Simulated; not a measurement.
# Cl4Be2, r2SCAN: a self-consistent calculation at fixed positions

Program: an electronic-structure code (development build), plane waves with its own PAW datasets. The cell is a known structure type with other elements put in, at an estimated volume. It was generated, and needn't be a real material.

## Input

Lengths are in Å, energies in eV and positions fractional. Keys for the starting density, mixing and convergence are left out.

```yaml
crystal:
  lattice:
    - [5.808959, 0.0, 0.0]
    - [0.0, 6.062174, 0.0]
    - [0.0, 0.0, 3.830878]
  atoms:
    - { symbol: Cl, position: [0.275, 0.325, 0.0] }
    - { symbol: Cl, position: [0.725, 0.675, 0.0] }
    - { symbol: Cl, position: [0.775, 0.175, 0.5] }
    - { symbol: Cl, position: [0.225, 0.825, 0.5] }
    - { symbol: Be, position: [0.0, 0.0, 0.0] }
    - { symbol: Be, position: [0.5, 0.5, 0.5] }
kpoints:
  mp_grid: { grid: [3, 3, 5], shift: [0.0, 0.5, 0.5] }
magnetization:
  spin_polarized: false
scf:
  occupations: { method: fermi_dirac }
  lower_state_search: "off"
hamiltonian:
  pseudopotentials: { kind: paw }
  xc: r2scan
basis:
  ecutwfc: 500
```

## Result

- Free energy: -4526.3174 eV per cell, -754.3862 eV per atom (its zero depends on the PAW datasets)
- Energy extrapolated to zero smearing: -4526.3174 eV per cell
- Valence electrons: 32
- k-points at the start of the run: 12
- Spin: not polarised

Electrons near each atom are the smooth valence density's integral over a sphere (radii in Å: Cl 1.28, Be 1.31). The spheres may overlap, only waves up to 11 Å⁻¹ are summed, and the values aren't ionic charges.

| Atom | Electrons |
|---|---|
| Cl 1 | 6.16 |
| Cl 2 | 6.16 |
| Cl 3 | 6.16 |
| Cl 4 | 6.16 |
| Be 5 | 1.00 |
| Be 6 | 1.00 |

Long-wave Fourier components of the smooth valence density, as the integral over the cell of the density times exp(-iG·r), in electrons:

| h k l | d, Å | Re | Im |
|---|---|---|---|
| 1 1 0 | 4.194 | 2.64 | 0.00 |
| 1 -1 0 | 4.194 | 2.64 | 0.00 |
| 0 1 1 | 3.238 | -6.34 | 0.00 |
| 0 1 -1 | 3.238 | -6.34 | 0.00 |
| 1 0 1 | 3.198 | -1.75 | 0.00 |
| 1 0 -1 | 3.198 | -1.75 | 0.00 |
| 0 2 0 | 3.031 | -7.69 | 0.00 |
| 2 0 0 | 2.905 | -12.1 | 0.00 |
| 1 1 1 | 2.829 | -11.3 | 0.00 |
| 1 1 -1 | 2.829 | -11.3 | 0.00 |
| 1 -1 1 | 2.829 | 11.3 | 0.00 |
| 1 -1 -1 | 2.829 | 11.3 | 0.00 |
| 1 2 0 | 2.687 | 9.33 | 0.00 |
| 1 -2 0 | 2.687 | -9.33 | 0.00 |

This state isn't known to be the ground state.
